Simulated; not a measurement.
# Ga6Pt10, PBEsol: a self-consistent calculation at fixed positions

Program: an electronic-structure code (development build), plane waves with its own PAW datasets. The cell is a known structure type with other elements put in, then strained and with its atoms displaced. It was generated, and needn't be a real material.

## Input

Lengths are in Å, energies in eV and positions fractional. Keys for the starting density, mixing and convergence are left out.

```yaml
crystal:
  lattice:
    - [5.488416, -6.9e-05, 0.035018]
    - [-0.000134, 10.616492, 0.024216]
    - [0.026038, 0.009285, 4.121004]
  atoms:
    - { symbol: Ga, position: [0.352345, 0.391558, 0.519612] }
    - { symbol: Ga, position: [0.661742, 0.5748, 0.46952] }
    - { symbol: Ga, position: [0.829251, 0.109124, 0.459174] }
    - { symbol: Ga, position: [0.190264, 0.891654, 0.532059] }
    - { symbol: Pt, position: [0.992957, 0.51121, 0.997805] }
    - { symbol: Pt, position: [0.523187, 0.993182, 0.006059] }
    - { symbol: Ga, position: [0.967538, 0.00578, 0.012771] }
    - { symbol: Ga, position: [0.498773, 0.500235, 0.054724] }
    - { symbol: Pt, position: [0.301835, 0.137521, 0.479126] }
    - { symbol: Pt, position: [0.643268, 0.844845, 0.509841] }
    - { symbol: Pt, position: [0.842927, 0.346265, 0.488343] }
    - { symbol: Pt, position: [0.170614, 0.657433, 0.481466] }
    - { symbol: Pt, position: [0.085949, 0.24941, 0.028026] }
    - { symbol: Pt, position: [0.877575, 0.759603, 0.961779] }
    - { symbol: Pt, position: [0.582178, 0.255731, 0.965721] }
    - { symbol: Pt, position: [0.432236, 0.745708, 0.959769] }
kpoints:
  mp_grid: { grid: [4, 2, 5], shift: [0.0, 0.0, 0.0] }
magnetization:
  spin_polarized: false
scf:
  occupations: { method: fermi_dirac, width: 0.0115 }
  lower_state_search: "off"
hamiltonian:
  pseudopotentials: { kind: paw }
  xc: pbesol
basis:
  ecutwfc: 420
```

## Result

- Free energy: -146298.0455 eV per cell, -9143.6278 eV per atom (its zero depends on the PAW datasets)
- Energy extrapolated to zero smearing: -146298.0442 eV per cell
- Valence electrons: 258
- k-points at the start of the run: 22
- Spin: not polarised

Electrons near each atom are the smooth valence density's integral over a sphere (radii in Å: Ga 1.40, Pt 1.40). The spheres may overlap, only waves up to 11 Å⁻¹ are summed, and the values aren't ionic charges.

| Atom | Electrons |
|---|---|
| Ga 1 | 12.22 |
| Ga 2 | 12.43 |
| Ga 3 | 12.34 |
| Ga 4 | 12.27 |
| Pt 5 | 17.02 |
| Pt 6 | 17.13 |
| Ga 7 | 12.41 |
| Ga 8 | 12.61 |
| Pt 9 | 17.11 |
| Pt 10 | 17.36 |
| Pt 11 | 17.22 |
| Pt 12 | 17.07 |
| Pt 13 | 17.22 |
| Pt 14 | 17.24 |
| Pt 15 | 17.09 |
| Pt 16 | 17.38 |

Long-wave Fourier components of the smooth valence density, as its integral over the cell times exp(-iG·r), in electrons:

| h k l | d, Å | Re | Im |
|---|---|---|---|
| 0 1 0 | 10.616 | 0.16 | 0.60 |
| 1 0 0 | 5.488 | -5.07 | 5.92 |
| 0 2 0 | 5.308 | -13.5 | 1.56 |
| 1 -1 0 | 4.875 | -3.97 | 6.53 |
| 1 1 0 | 4.875 | -5.83 | -6.84 |
| 0 0 1 | 4.121 | 5.41 | -2.36 |
| 0 1 1 | 3.847 | -7.87 | 4.55 |
| 0 1 -1 | 3.836 | 9.38 | -1.50 |
| 1 -2 0 | 3.816 | 9.73 | 11.1 |
| 1 2 0 | 3.815 | -12.9 | -4.72 |
| 0 3 0 | 3.539 | -4.53 | -0.30 |
| 1 0 1 | 3.316 | 0.97 | 6.80 |
| 1 0 -1 | 3.275 | -1.03 | 12.4 |
| 0 2 1 | 3.262 | -9.98 | -11.8 |

This state isn't known to be the ground state.
